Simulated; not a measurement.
# N2CeSr, PBEsol: a self-consistent calculation at fixed positions

Program: an electronic-structure code (development build), plane waves with its own PAW datasets. The cell matches entry 1532026 of the Crystallography Open Database, at 1.045 times its volume per atom.

## Input

Lengths are in Å, energies in eV and positions fractional. Keys for the starting density, mixing and convergence are left out.

```yaml
crystal:
  lattice:
    - [1.837736, 3.183052, 0.0]
    - [-1.837736, 3.183052, 0.0]
    - [-1.837736, 1.061014, 6.074708]
  atoms:
    - { symbol: "N", position: [0.2361, 0.5278, 0.7083] }
    - { symbol: "N", position: [0.7639, 0.4722, 0.2917] }
    - { symbol: Ce, position: [0.5, 0.0, 0.5] }
    - { symbol: Sr, position: [0.0, 0.0, 0.0] }
kpoints:
  mp_grid: { grid: [6, 6, 3], shift: [0.0, 0.5, 0.0] }
magnetization:
  spin_polarized: false
scf:
  occupations: { method: methfessel_paxton, width: 0.0927 }
  lower_state_search: "off"
hamiltonian:
  pseudopotentials: { kind: paw }
  xc: pbesol
basis:
  ecutwfc: 420
```

## Result

- Free energy: -10738.9517 eV per cell, -2684.7379 eV per atom (its zero depends on the PAW datasets)
- Energy extrapolated to zero smearing: -10738.9517 eV per cell
- Valence electrons: 32
- k-points at the start of the run: 33
- Spin: not polarised

Electrons near each atom are the smooth valence density's integral over a sphere (radii in Å: N 1.02, Ce 1.40, Sr 1.40). The spheres may overlap, only waves up to 11 Å⁻¹ are summed, and the values aren't ionic charges.

| Atom | Electrons |
|---|---|
| N 1 | 4.70 |
| N 2 | 4.70 |
| Ce 3 | 9.41 |
| Sr 4 | 8.11 |

Long-wave Fourier components of the smooth valence density, as its integral over the cell times exp(-iG·r), in electrons:

| h k l | d, Å | Re | Im |
|---|---|---|---|
| 0 0 1 | 6.075 | -3.76 | 0.00 |
| 0 1 1 | 3.136 | 0.69 | 0.00 |
| 1 0 0 | 3.136 | 0.69 | 0.00 |
| 1 1 0 | 3.136 | 0.69 | 0.00 |
| 0 0 2 | 3.037 | 3.22 | 0.00 |
| 1 0 -1 | 3.005 | 2.36 | 0.00 |
| 1 1 1 | 3.005 | 2.36 | 0.00 |
| 0 1 0 | 3.005 | 2.35 | 0.00 |
| 0 1 2 | 2.609 | 13.1 | 0.00 |
| 1 0 1 | 2.609 | 13.1 | 0.00 |
| 1 1 -1 | 2.609 | 13.1 | 0.00 |
| 1 0 -2 | 2.397 | 2.84 | 0.00 |
| 1 1 2 | 2.397 | 2.84 | 0.00 |
| 0 1 -1 | 2.397 | 2.84 | 0.00 |

This state isn't known to be the ground state.
